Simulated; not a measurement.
# S2Pr2P2, PBEsol with spin-orbit coupling: a self-consistent calculation at fixed positions

Program: an electronic-structure code (development build), plane waves with its own PAW datasets. The cell is a known structure type with other elements put in, then strained and with its atoms displaced. It was generated, and needn't be a real material.

## Input

Lengths are in Å, energies in eV and positions fractional. Keys for the starting density, mixing and convergence are left out.

```yaml
crystal:
  lattice:
    - [4.272109, -0.017865, 0.043629]
    - [-0.017865, 4.16185, -0.038305]
    - [0.076329, -0.067014, 7.337393]
  atoms:
    - { symbol: S, position: [0.264129, 0.245299, 0.637369] }
    - { symbol: S, position: [0.753017, 0.730369, 0.350979] }
    - { symbol: Pr, position: [0.240406, 0.264066, 0.221197], spin: 2, spin_axis: [0.99994, -0.00418, 0.01021] }
    - { symbol: Pr, position: [0.723635, 0.751451, 0.786707], spin: 2, spin_axis: [0.99994, -0.00418, 0.01021] }
    - { symbol: P, position: [0.750181, 0.272547, 0.995927] }
    - { symbol: P, position: [0.234334, 0.758475, 0.995424] }
kpoints:
  mp_grid: { grid: [4, 4, 3], shift: [0.0, 0.0, 0.0] }
magnetization:
  noncollinear: true
  spin_orbit: true
scf:
  occupations: { method: fermi_dirac }
hamiltonian:
  pseudopotentials: { kind: paw_fr }
  xc: pbesol
basis:
  ecutwfc: 420
```

## Result

- Free energy: -16951.5483 eV per cell, -2825.2581 eV per atom (its zero depends on the PAW datasets)
- Energy extrapolated to zero smearing: -16951.3648 eV per cell
- Valence electrons: 48
- k-points at the start of the run: 48
- Spin: spinor wavefunctions
- Total spin moment of the cell: about (0.1, 0.0, 0.0) μB

Electrons near each atom are the smooth valence density's integral over a sphere (radii in Å: S 1.32, Pr 1.40, P 1.39). The spheres may overlap, only waves up to 11 Å⁻¹ are summed, and the values aren't ionic charges. The spin moments are the program's own, under a smooth weight round each atom that overlaps its neighbours', so an atom can show some of a neighbour's spin and they needn't add up to the total.

| Atom | Electrons | Spin moment (x, y, z), μB |
|---|---|---|
| S 1 | 5.12 | 0.04, 0.01, -0.01 |
| S 2 | 5.13 | -0.05, -0.01, 0.01 |
| Pr 3 | 10.53 | 1.33, 0.14, -0.29 |
| Pr 4 | 10.61 | -1.24, -0.14, 0.28 |
| P 5 | 4.67 | 0.00, 0.00, 0.00 |
| P 6 | 4.67 | 0.00, 0.00, 0.00 |

Long-wave Fourier components of the smooth valence density, as its integral over the cell times exp(-iG·r), in electrons:

| h k l | d, Å | Re | Im |
|---|---|---|---|
| 0 0 1 | 7.335 | 6.41 | -0.11 |
| 1 0 0 | 4.271 | -0.88 | -0.06 |
| 0 1 0 | 4.161 | -1.28 | 0.04 |
| 1 0 1 | 3.724 | -8.29 | -1.35 |
| 0 0 2 | 3.668 | -9.51 | 0.83 |
| 1 0 -1 | 3.659 | 8.53 | 2.40 |
| 0 1 -1 | 3.648 | 8.28 | -0.49 |
| 0 1 1 | 3.591 | -8.41 | 1.67 |
| 1 -1 0 | 2.993 | 12.5 | 0.60 |
| 1 1 0 | 2.969 | -12.5 | -1.00 |
| 1 0 2 | 2.811 | -8.01 | -0.30 |
| 1 -1 1 | 2.798 | -3.88 | 0.02 |
| 0 1 -2 | 2.777 | 8.74 | 0.08 |
| 1 0 -2 | 2.755 | 8.90 | 0.18 |

This state isn't known to be the ground state. An open f shell has many self-consistent states, and a run often ends in a higher one.
